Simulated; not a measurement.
# BiNaSe2, PBE: a self-consistent calculation at fixed positions

Program: an electronic-structure code (development build), plane waves with its own PAW datasets. The cell is a known structure type with other elements put in, at an estimated volume. It was generated, and needn't be a real material.

## Input

Lengths are in Å, energies in eV and positions fractional. Keys for the starting density, mixing and convergence are left out.

```yaml
crystal:
  lattice:
    - [2.039936, 3.533267, 0.0]
    - [-2.039936, 3.533267, 0.0]
    - [0.0, -2.355511, 7.276209]
  atoms:
    - { symbol: Bi, position: [0.0, 0.0, 0.0] }
    - { symbol: Na, position: [0.5, 0.5, 0.5] }
    - { symbol: Se, position: [0.73773, 0.73773, 0.21319] }
    - { symbol: Se, position: [0.26227, 0.26227, 0.78681] }
kpoints:
  mp_grid: { grid: [5, 5, 3], shift: [0.0, 0.0, 0.0] }
magnetization:
  spin_polarized: false
scf:
  occupations: { method: fermi_dirac, width: 0.07 }
  lower_state_search: "off"
hamiltonian:
  pseudopotentials: { kind: paw }
  xc: pbe
basis:
  ecutwfc: 420
```

## Result

- Free energy: -24823.6408 eV per cell, -6205.9102 eV per atom (its zero depends on the PAW datasets)
- Energy extrapolated to zero smearing: -24823.6408 eV per cell
- Valence electrons: 56
- k-points at the start of the run: 24
- Spin: not polarised

Electrons near each atom are the smooth valence density's integral over a sphere (radii in Å: Bi 1.40, Na 1.40, Se 1.40). The spheres may overlap, only waves up to 11 Å⁻¹ are summed, and the values aren't ionic charges.

| Atom | Electrons |
|---|---|
| Bi 1 | 12.73 |
| Na 2 | 8.21 |
| Se 3 | 15.07 |
| Se 4 | 15.07 |

Long-wave Fourier components of the smooth valence density, as the integral over the cell of the density times exp(-iG·r), in electrons:

| h k l | d, Å | Re | Im |
|---|---|---|---|
| 0 0 1 | 7.276 | 11.6 | 0.00 |
| 0 0 2 | 3.638 | -5.42 | 0.00 |
| 0 1 0 | 3.488 | 0.19 | 0.00 |
| 1 0 0 | 3.488 | 0.19 | 0.00 |
| 1 1 -1 | 3.488 | 0.19 | 0.00 |
| 1 0 -1 | 3.361 | -7.45 | 0.00 |
| 0 1 -1 | 3.361 | -7.45 | 0.00 |
| 1 1 0 | 3.361 | -7.45 | 0.00 |
| 1 0 1 | 2.966 | 35.0 | 0.00 |
| 0 1 1 | 2.966 | 35.0 | 0.00 |
| 1 1 -2 | 2.966 | 35.0 | 0.00 |
| 0 1 -2 | 2.747 | -6.98 | 0.00 |
| 1 0 -2 | 2.747 | -6.98 | 0.00 |
| 1 1 1 | 2.747 | -6.98 | 0.00 |

This state isn't known to be the ground state.
